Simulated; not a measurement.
# Rh2Hf2, a composed functional: a self-consistent calculation at fixed positions

Program: an electronic-structure code (development build), plane waves with its own PAW datasets. The cell is strained, with displaced atoms. It was generated, and needn't be a real material.

## Input

Lengths are in Å, energies in eV and positions fractional. Keys for the starting density, mixing and convergence are left out.

```yaml
crystal:
  lattice:
    - [3.232449, -0.008953, -3.248383]
    - [-0.029009, 3.247278, -0.020057]
    - [3.247924, -0.049066, 3.263858]
  atoms:
    - { symbol: Rh, position: [0.004002, 0.497622, 0.496072] }
    - { symbol: Rh, position: [0.496953, 0.490993, 0.994395] }
    - { symbol: Hf, position: [0.003836, 0.992664, 0.020001] }
    - { symbol: Hf, position: [0.501435, 0.997006, 0.490094] }
kpoints:
  mp_grid: { grid: [2, 3, 2], shift: [0, 0, 0] }
magnetization:
  spin_polarized: false
scf:
  occupations: { method: fermi_dirac, width: 0.0113 }
hamiltonian:
  pseudopotentials: { kind: paw }
  xc: { preset: r2scan0, exx: 0.148 }
basis:
  ecutwfc: 500
```

## Result

The hybrid ran on the mesh above. Its free energy and density were then corrected to a 4×6×4 mesh, by adding the change that an r2SCAN run showed between the two meshes.

- Free energy: -44293.1648 eV per cell, -11073.2912 eV per atom (its zero depends on the PAW datasets)
- Valence electrons: 86
- k-points at the start of the run: 8
- Spin: not polarised

Electrons near each atom are the smooth valence density's integral over a sphere (radii in Å: Rh 1.40, Hf 1.40). The spheres may overlap, only waves up to 11 Å⁻¹ are summed, and the values aren't ionic charges.

| Atom | Electrons |
|---|---|
| Rh 1 | 16.50 |
| Rh 2 | 16.49 |
| Hf 3 | 24.01 |
| Hf 4 | 24.00 |

Long-wave Fourier components of the smooth valence density, as the integral over the cell of the density times exp(-iG·r), in electrons:

| h k l | d, Å | Re | Im |
|---|---|---|---|
| 0 0 1 | 4.604 | -0.13 | -3.89 |
| 1 0 0 | 4.583 | -0.01 | -0.94 |
| 1 0 -1 | 3.256 | 13.4 | 1.32 |
| 0 1 0 | 3.247 | 13.5 | 0.36 |
| 1 0 1 | 3.240 | 13.3 | -2.38 |
| 0 1 -1 | 2.680 | -0.22 | 3.12 |
| 1 -1 0 | 2.654 | -0.03 | -0.65 |
| 1 1 0 | 2.644 | -0.03 | 1.02 |
| 0 1 1 | 2.627 | 0.04 | -3.01 |
| 1 -1 1 | 2.314 | 44.3 | -2.40 |
| 1 1 -1 | 2.313 | 44.4 | 1.38 |
| 0 0 2 | 2.302 | 43.7 | -0.78 |
| 2 0 0 | 2.291 | 44.0 | -1.02 |
| 1 -1 -1 | 2.285 | 43.8 | -1.58 |

This state isn't known to be the ground state.
